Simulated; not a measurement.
# Au4Sb8, LDA with spin-orbit coupling: a self-consistent calculation at fixed positions

Program: an electronic-structure code (development build), plane waves with its own PAW datasets. The cell matches entry 9014306 of the Crystallography Open Database, at 1.004 times its volume per atom.

## Input

Lengths are in Å, energies in eV and positions fractional. Keys for the starting density, mixing and convergence are left out.

```yaml
crystal:
  lattice:
    - [6.666719, 0.0, 0.0]
    - [0.0, 6.666719, 0.0]
    - [0.0, 0.0, 6.666719]
  atoms:
    - { symbol: Au, position: [0.0, 0.0, 0.0] }
    - { symbol: Au, position: [0.5, 0.0, 0.5] }
    - { symbol: Au, position: [0.5, 0.5, 0.0] }
    - { symbol: Au, position: [0.0, 0.5, 0.5] }
    - { symbol: Sb, position: [0.376, 0.376, 0.376] }
    - { symbol: Sb, position: [0.124, 0.624, 0.876] }
    - { symbol: Sb, position: [0.876, 0.124, 0.624] }
    - { symbol: Sb, position: [0.624, 0.876, 0.124] }
    - { symbol: Sb, position: [0.624, 0.624, 0.624] }
    - { symbol: Sb, position: [0.876, 0.376, 0.124] }
    - { symbol: Sb, position: [0.124, 0.876, 0.376] }
    - { symbol: Sb, position: [0.376, 0.124, 0.876] }
kpoints:
  mp_grid: { grid: [3, 3, 3], shift: [0.5, 0.5, 0.5] }
magnetization:
  noncollinear: true
  spin_orbit: true
scf:
  occupations: { method: methfessel_paxton, width: 0.0388 }
hamiltonian:
  pseudopotentials: { kind: paw_fr }
  xc: lda
basis:
  ecutwfc: 420
```

## Result

- Free energy: -102310.1321 eV per cell, -8525.8443 eV per atom (its zero depends on the PAW datasets)
- Energy extrapolated to zero smearing: -102310.1314 eV per cell
- Valence electrons: 196
- k-points at the start of the run: 4
- Spin: spinor wavefunctions, with every site's spin moment under 0.01 μB

Electrons near each atom are the smooth valence density's integral over a sphere (radii in Å: Au 1.40, Sb 1.40). The spheres may overlap, only waves up to 11 Å⁻¹ are summed, and the values aren't ionic charges.

| Atom | Electrons |
|---|---|
| Au 1 | 17.97 |
| Au 2 | 17.97 |
| Au 3 | 17.97 |
| Au 4 | 17.97 |
| Sb 5 | 13.11 |
| Sb 6 | 13.11 |
| Sb 7 | 13.11 |
| Sb 8 | 13.11 |
| Sb 9 | 13.11 |
| Sb 10 | 13.11 |
| Sb 11 | 13.11 |
| Sb 12 | 13.11 |

Long-wave Fourier components of the smooth valence density, as its integral over the cell times exp(-iG·r), in electrons:

| h k l | d, Å | Re | Im |
|---|---|---|---|
| 1 1 1 | 3.849 | 25.5 | 0.00 |
| 1 1 -1 | 3.849 | 25.5 | 0.00 |
| 1 -1 1 | 3.849 | 25.5 | 0.00 |
| 1 -1 -1 | 3.849 | 25.5 | 0.00 |
| 0 0 2 | 3.333 | 51.9 | 0.00 |
| 0 2 0 | 3.333 | 51.9 | 0.00 |
| 2 0 0 | 3.333 | 51.9 | 0.00 |
| 0 2 1 | 2.981 | 49.4 | 0.00 |
| 0 2 -1 | 2.981 | -49.4 | 0.00 |
| 1 0 2 | 2.981 | 49.4 | 0.00 |
| 1 0 -2 | 2.981 | -49.4 | 0.00 |
| 2 1 0 | 2.981 | 49.4 | 0.00 |
| 2 -1 0 | 2.981 | -49.4 | 0.00 |
| 1 1 2 | 2.722 | -32.5 | 0.00 |

This state isn't known to be the ground state.
